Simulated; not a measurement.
# Ga4Cl8H4, PBE: a self-consistent calculation at fixed positions

Program: an electronic-structure code (development build), plane waves with its own PAW datasets. The cell matches entry 4318449 of the Crystallography Open Database, at 1.033 times its volume per atom.

## Input

Lengths are in Å, energies in eV and positions fractional. Keys for the starting density, mixing and convergence are left out.

```yaml
crystal:
  lattice:
    - [6.269747, 0.0, 0.0]
    - [3.134874, -6.030722, 0.0]
    - [0.613965, 0.0, -9.986742]
  atoms:
    - { symbol: Ga, position: [0.32971, 0.73732, 0.42199] }
    - { symbol: Ga, position: [0.93297, 0.73732, 0.07801] }
    - { symbol: Ga, position: [0.67029, 0.26268, 0.57801] }
    - { symbol: Ga, position: [0.06703, 0.26268, 0.92199] }
    - { symbol: Cl, position: [0.96452, 0.77844, 0.41871] }
    - { symbol: Cl, position: [0.25704, 0.77844, 0.08129] }
    - { symbol: Cl, position: [0.03548, 0.22156, 0.58129] }
    - { symbol: Cl, position: [0.74296, 0.22156, 0.91871] }
    - { symbol: Cl, position: [0.43754, 0.63738, 0.643] }
    - { symbol: Cl, position: [0.92508, 0.63738, 0.857] }
    - { symbol: Cl, position: [0.56246, 0.36262, 0.357] }
    - { symbol: Cl, position: [0.07492, 0.36262, 0.143] }
    - { symbol: H, position: [0.418, 0.88, 0.367] }
    - { symbol: H, position: [0.702, 0.88, 0.133] }
    - { symbol: H, position: [0.582, 0.12, 0.633] }
    - { symbol: H, position: [0.298, 0.12, 0.867] }
kpoints:
  mp_grid: { grid: [3, 3, 2], shift: [0.0, 0.5, 0.5] }
magnetization:
  spin_polarized: false
scf:
  occupations: { method: fermi_dirac }
  lower_state_search: "off"
hamiltonian:
  pseudopotentials: { kind: paw }
  xc: pbe
basis:
  ecutwfc: 420
```

## Result

- Free energy: -23842.6895 eV per cell, -1490.1681 eV per atom (its zero depends on the PAW datasets)
- Energy extrapolated to zero smearing: -23842.6895 eV per cell
- Valence electrons: 112
- k-points at the start of the run: 6
- Spin: not polarised

Electrons near each atom are the smooth valence density's integral over a sphere (radii in Å: Ga 1.40, Cl 1.28, H 0.66). The spheres may overlap, only waves up to 11 Å⁻¹ are summed, and the values aren't ionic charges.

| Atom | Electrons |
|---|---|
| Ga 1 | 12.38 |
| Ga 2 | 12.38 |
| Ga 3 | 12.38 |
| Ga 4 | 12.38 |
| Cl 5 | 6.24 |
| Cl 6 | 6.24 |
| Cl 7 | 6.24 |
| Cl 8 | 6.24 |
| Cl 9 | 6.24 |
| Cl 10 | 6.24 |
| Cl 11 | 6.24 |
| Cl 12 | 6.24 |
| H 13 | 0.74 |
| H 14 | 0.74 |
| H 15 | 0.74 |
| H 16 | 0.74 |

Long-wave Fourier components of the smooth valence density, as its integral over the cell times exp(-iG·r), in electrons:

| h k l | d, Å | Re | Im |
|---|---|---|---|
| 0 1 0 | 6.031 | -12.1 | 0.00 |
| 1 0 0 | 5.555 | 18.0 | 0.00 |
| 1 1 0 | 5.555 | 18.0 | 0.00 |
| 0 1 1 | 5.162 | 20.1 | 0.00 |
| 0 1 -1 | 5.162 | -20.1 | 0.00 |
| 0 0 2 | 4.993 | 30.7 | 0.00 |
| 1 0 1 | 4.971 | 21.1 | 0.00 |
| 1 1 1 | 4.971 | -21.1 | 0.00 |
| 1 0 -1 | 4.746 | 38.4 | 0.00 |
| 1 1 -1 | 4.746 | -38.4 | 0.00 |
| 0 1 2 | 3.846 | 2.26 | 0.00 |
| 0 1 -2 | 3.846 | 2.26 | 0.00 |
| 1 0 2 | 3.818 | 16.4 | 0.00 |
| 1 1 2 | 3.818 | 16.4 | 0.00 |

This state isn't known to be the ground state.
